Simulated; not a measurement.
# Cl2B2Ca2, r2SCAN: a self-consistent calculation at fixed positions

Program: an electronic-structure code (development build), plane waves with its own PAW datasets. The cell is a known structure type with other elements put in, then strained and with its atoms displaced. It was generated, and needn't be a real material.

## Input

Lengths are in Å, energies in eV and positions fractional. Keys for the starting density, mixing and convergence are left out.

```yaml
crystal:
  lattice:
    - [3.739771, 0.04572, -0.059834]
    - [0.04572, 3.776233, -0.044257]
    - [-0.106421, -0.078716, 6.582897]
  atoms:
    - { symbol: Cl, position: [0.244212, 0.25909, 0.64685] }
    - { symbol: Cl, position: [0.774585, 0.741998, 0.359652] }
    - { symbol: B, position: [0.735669, 0.24323, 0.995116] }
    - { symbol: B, position: [0.243758, 0.764538, 0.983799] }
    - { symbol: Ca, position: [0.268973, 0.240393, 0.185103] }
    - { symbol: Ca, position: [0.752385, 0.745885, 0.805365] }
kpoints:
  mp_grid: { grid: [5, 5, 3], shift: [0.0, 0.0, 0.5] }
magnetization:
  spin_polarized: false
scf:
  occupations: { method: fermi_dirac, width: 0.0381 }
  lower_state_search: "off"
hamiltonian:
  pseudopotentials: { kind: paw }
  xc: r2scan
basis:
  ecutwfc: 500
```

## Result

- Free energy: -6121.2234 eV per cell, -1020.2039 eV per atom (its zero depends on the PAW datasets)
- Energy extrapolated to zero smearing: -6121.2153 eV per cell
- Valence electrons: 40
- k-points at the start of the run: 38
- Spin: not polarised

Electrons near each atom are the smooth valence density's integral over a sphere (radii in Å: Cl 1.28, B 1.15, Ca 1.40). The spheres may overlap, only waves up to 11 Å⁻¹ are summed, and the values aren't ionic charges.

| Atom | Electrons |
|---|---|
| Cl 1 | 6.26 |
| Cl 2 | 6.26 |
| B 3 | 2.58 |
| B 4 | 2.59 |
| Ca 5 | 8.98 |
| Ca 6 | 9.08 |

Long-wave Fourier components of the smooth valence density, as its integral over the cell times exp(-iG·r), in electrons:

| h k l | d, Å | Re | Im |
|---|---|---|---|
| 0 0 1 | 6.579 | 3.97 | 0.69 |
| 0 1 0 | 3.775 | -0.02 | 0.05 |
| 1 0 0 | 3.737 | 0.08 | 0.02 |
| 0 1 -1 | 3.307 | 5.81 | 0.03 |
| 1 0 -1 | 3.295 | 4.17 | -0.81 |
| 0 0 2 | 3.289 | -7.36 | -0.02 |
| 0 1 1 | 3.242 | -4.62 | -0.95 |
| 1 0 1 | 3.206 | -5.73 | -0.02 |
| 1 1 0 | 2.688 | -14.1 | 0.70 |
| 1 -1 0 | 2.625 | 13.6 | -1.59 |
| 1 1 -1 | 2.523 | 0.96 | 0.03 |
| 1 0 -2 | 2.509 | 11.5 | -0.96 |
| 0 1 -2 | 2.509 | 11.8 | 0.03 |
| 1 1 1 | 2.455 | 1.76 | -0.09 |

This state isn't known to be the ground state.
